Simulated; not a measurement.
# Cu2Te2, r2SCAN0: a self-consistent calculation at fixed positions

Program: an electronic-structure code (development build), plane waves with its own PAW datasets. The cell matches entry 1526237 of the Crystallography Open Database, at 1.017 times its volume per atom.

## Input

Lengths are in Å, energies in eV and positions fractional. Keys for the starting density, mixing and convergence are left out.

```yaml
crystal:
  lattice:
    - [3.172527, 0.0, 0.0]
    - [0.0, 4.114732, 0.0]
    - [0.0, 0.0, 6.994642]
  atoms:
    - { symbol: Cu, position: [0.25, 0.75, 0.4527], spin: 1.0 }
    - { symbol: Cu, position: [0.75, 0.25, 0.5473], spin: 1.0 }
    - { symbol: Te, position: [0.25, 0.25, 0.2213], spin: 0.0 }
    - { symbol: Te, position: [0.75, 0.75, 0.7787], spin: 0.0 }
kpoints:
  mp_grid: { grid: [3, 3, 2], shift: [0, 0, 0] }
magnetization:
  spin_polarized: true
scf:
  occupations: { method: fermi_dirac }
hamiltonian:
  pseudopotentials: { kind: paw }
  xc: r2scan0
basis:
  ecutwfc: 500
```

## Result

The hybrid ran on the mesh above. Its free energy and density were then corrected to a 6×5×3 mesh, by adding the change that an r2SCAN run showed between the two meshes.

- Free energy: -27248.3960 eV per cell, -6812.0990 eV per atom (its zero depends on the PAW datasets)
- Valence electrons: 70
- k-points at the start of the run: 8
- Spin: collinear
- Total spin moment of the cell: about -0.1 μB

Electrons near each atom are the smooth valence density's integral over a sphere (radii in Å: Cu 1.40, Te 1.40). The spheres may overlap, only waves up to 11 Å⁻¹ are summed, and the values aren't ionic charges. The spin moments are the program's own, from other spheres that don't overlap.

| Atom | Electrons | Spin moment, μB |
|---|---|---|
| Cu 1 | 18.58 | -0.02 |
| Cu 2 | 18.58 | -0.02 |
| Te 3 | 14.08 | -0.02 |
| Te 4 | 14.08 | -0.02 |

Long-wave Fourier components of the smooth valence density, as its integral over the cell times exp(-iG·r), in electrons:

| h k l | d, Å | Re | Im |
|---|---|---|---|
| 0 0 1 | 6.995 | -29.2 | 0.00 |
| 0 1 1 | 3.547 | -11.8 | 0.00 |
| 0 1 -1 | 3.547 | 11.8 | 0.00 |
| 0 0 2 | 3.497 | 6.00 | 0.00 |
| 1 0 1 | 2.889 | -26.3 | 0.00 |
| 1 0 -1 | 2.889 | 26.3 | 0.00 |
| 0 1 2 | 2.665 | -21.3 | 0.00 |
| 0 1 -2 | 2.665 | 21.3 | 0.00 |
| 1 1 0 | 2.513 | 11.0 | 0.00 |
| 1 -1 0 | 2.513 | -11.0 | 0.00 |
| 1 1 1 | 2.365 | -27.3 | 0.00 |
| 1 1 -1 | 2.365 | -27.3 | 0.00 |
| 1 -1 1 | 2.365 | 27.3 | 0.00 |
| 1 -1 -1 | 2.365 | 27.3 | 0.00 |

This state isn't known to be the ground state.
